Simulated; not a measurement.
# Sb2H8, r2SCAN: a self-consistent calculation at fixed positions

Program: an electronic-structure code (development build), plane waves with its own PAW datasets. The cell is a known structure type with other elements put in, at an estimated volume. It was generated, and needn't be a real material.

## Input

Lengths are in Å, energies in eV and positions fractional. Keys for the starting density, mixing and convergence are left out.

```yaml
crystal:
  lattice:
    - [0.0, 4.66892, 0.0]
    - [4.555694, -2.33446, 0.0]
    - [-0.157282, 2.33446, -7.841671]
  atoms:
    - { symbol: Sb, position: [0.9258, 0.75, 0.75] }
    - { symbol: Sb, position: [0.0742, 0.25, 0.25] }
    - { symbol: H, position: [0.9698, 0.4509, 0.8035] }
    - { symbol: H, position: [0.3224, 0.0491, 0.6965] }
    - { symbol: H, position: [0.0302, 0.5491, 0.1965] }
    - { symbol: H, position: [0.6776, 0.9509, 0.3035] }
    - { symbol: H, position: [0.7493, 0.6467, 0.5765] }
    - { symbol: H, position: [0.6791, 0.8533, 0.9235] }
    - { symbol: H, position: [0.2507, 0.3533, 0.4235] }
    - { symbol: H, position: [0.3209, 0.1467, 0.0765] }
kpoints:
  mp_grid: { grid: [5, 4, 3], shift: [0.5, 0.5, 0.0] }
magnetization:
  spin_polarized: false
scf:
  occupations: { method: gaussian, width: 0.219 }
  lower_state_search: "off"
hamiltonian:
  pseudopotentials: { kind: paw }
  xc: r2scan
basis:
  ecutwfc: 500
```

## Result

- Free energy: -13118.5444 eV per cell, -1311.8544 eV per atom (its zero depends on the PAW datasets)
- Energy extrapolated to zero smearing: -13118.5039 eV per cell
- Valence electrons: 38
- k-points at the start of the run: 30
- Spin: not polarised

Electrons near each atom are the smooth valence density's integral over a sphere (radii in Å: Sb 1.40, H 0.66). The spheres may overlap, only waves up to 11 Å⁻¹ are summed, and the values aren't ionic charges.

| Atom | Electrons |
|---|---|
| Sb 1 | 13.30 |
| Sb 2 | 13.30 |
| H 3 | 0.62 |
| H 4 | 0.62 |
| H 5 | 0.62 |
| H 6 | 0.62 |
| H 7 | 0.63 |
| H 8 | 0.63 |
| H 9 | 0.63 |
| H 10 | 0.63 |

Long-wave Fourier components of the smooth valence density, as its integral over the cell times exp(-iG·r), in electrons:

| h k l | d, Å | Re | Im |
|---|---|---|---|
| 1 0 0 | 4.026 | 19.3 | 0.00 |
| 1 -1 1 | 4.026 | 19.3 | 0.00 |
| 1 0 1 | 4.007 | -9.80 | 0.00 |
| 1 -1 0 | 4.007 | 9.80 | 0.00 |
| 0 1 -1 | 3.973 | 22.3 | 0.00 |
| 0 0 2 | 3.921 | -21.8 | 0.00 |
| 0 1 1 | 3.905 | -20.6 | 0.00 |
| 1 0 -1 | 3.267 | 8.90 | 0.00 |
| 1 -1 2 | 3.267 | -8.91 | 0.00 |
| 1 0 2 | 3.238 | -18.6 | 0.00 |
| 1 -1 -1 | 3.238 | -18.7 | 0.00 |
| 1 1 0 | 2.519 | -10.8 | 0.00 |
| 1 -2 1 | 2.519 | 10.8 | 0.00 |
| 1 0 -2 | 2.514 | -13.6 | 0.00 |

This state isn't known to be the ground state.
